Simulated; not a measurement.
# Br2O4Zr2, r2SCAN: a self-consistent calculation at fixed positions

Program: an electronic-structure code (development build), plane waves with its own PAW datasets. The cell is a known structure type with other elements put in, at an estimated volume. It was generated, and needn't be a real material.

## Input

Lengths are in Å, energies in eV and positions fractional. Keys for the starting density, mixing and convergence are left out.

```yaml
crystal:
  lattice:
    - [3.952309, 0.0, 0.0]
    - [1.976155, -9.721949, 0.0]
    - [0.0, 0.0, -3.831025]
  atoms:
    - { symbol: Br, position: [0.18534, 0.62932, 0.75] }
    - { symbol: Br, position: [0.81466, 0.37068, 0.25] }
    - { symbol: O, position: [0.03554, 0.92892, 0.75] }
    - { symbol: O, position: [0.96446, 0.07108, 0.25] }
    - { symbol: Zr, position: [0.92182, 0.15636, 0.75] }
    - { symbol: Zr, position: [0.07818, 0.84364, 0.25] }
    - { symbol: O, position: [0.41922, 0.16156, 0.75] }
    - { symbol: O, position: [0.58078, 0.83844, 0.25] }
kpoints:
  mp_grid: { grid: [5, 2, 5], shift: [0.0, 0.0, 0.5] }
magnetization:
  spin_polarized: false
scf:
  occupations: { method: fermi_dirac }
  lower_state_search: "off"
hamiltonian:
  pseudopotentials: { kind: paw }
  xc: r2scan
basis:
  ecutwfc: 500
```

## Result

- Free energy: -16257.8445 eV per cell, -2032.2306 eV per atom (its zero depends on the PAW datasets)
- Energy extrapolated to zero smearing: -16257.6970 eV per cell
- Valence electrons: 62
- k-points at the start of the run: 18
- Spin: not polarised

Electrons near each atom are the smooth valence density's integral over a sphere (radii in Å: Br 1.40, O 0.95, Zr 1.40). The spheres may overlap, only waves up to 11 Å⁻¹ are summed, and the values aren't ionic charges.

| Atom | Electrons |
|---|---|
| Br 1 | 6.03 |
| Br 2 | 6.03 |
| O 3 | 5.72 |
| O 4 | 5.72 |
| Zr 5 | 10.42 |
| Zr 6 | 10.42 |
| O 7 | 5.72 |
| O 8 | 5.72 |

Long-wave Fourier components of the smooth valence density, as its integral over the cell times exp(-iG·r), in electrons:

| h k l | d, Å | Re | Im |
|---|---|---|---|
| 0 1 0 | 9.722 | 20.1 | 0.00 |
| 0 2 0 | 4.861 | -5.13 | 0.00 |
| 1 0 0 | 3.873 | 17.1 | 0.00 |
| 1 1 0 | 3.873 | 17.1 | 0.00 |
| 0 1 1 | 3.564 | 10.1 | 0.00 |
| 0 1 -1 | 3.564 | -10.1 | 0.00 |
| 1 2 0 | 3.374 | 1.92 | 0.00 |
| 1 -1 0 | 3.374 | 1.92 | 0.00 |
| 0 3 0 | 3.241 | -14.7 | 0.00 |
| 0 2 1 | 3.009 | 17.5 | 0.00 |
| 0 2 -1 | 3.009 | -17.5 | 0.00 |
| 1 3 0 | 2.772 | 6.81 | 0.00 |
| 1 -2 0 | 2.772 | 6.81 | 0.00 |
| 1 0 1 | 2.724 | 5.32 | 0.00 |

This state isn't known to be the ground state.
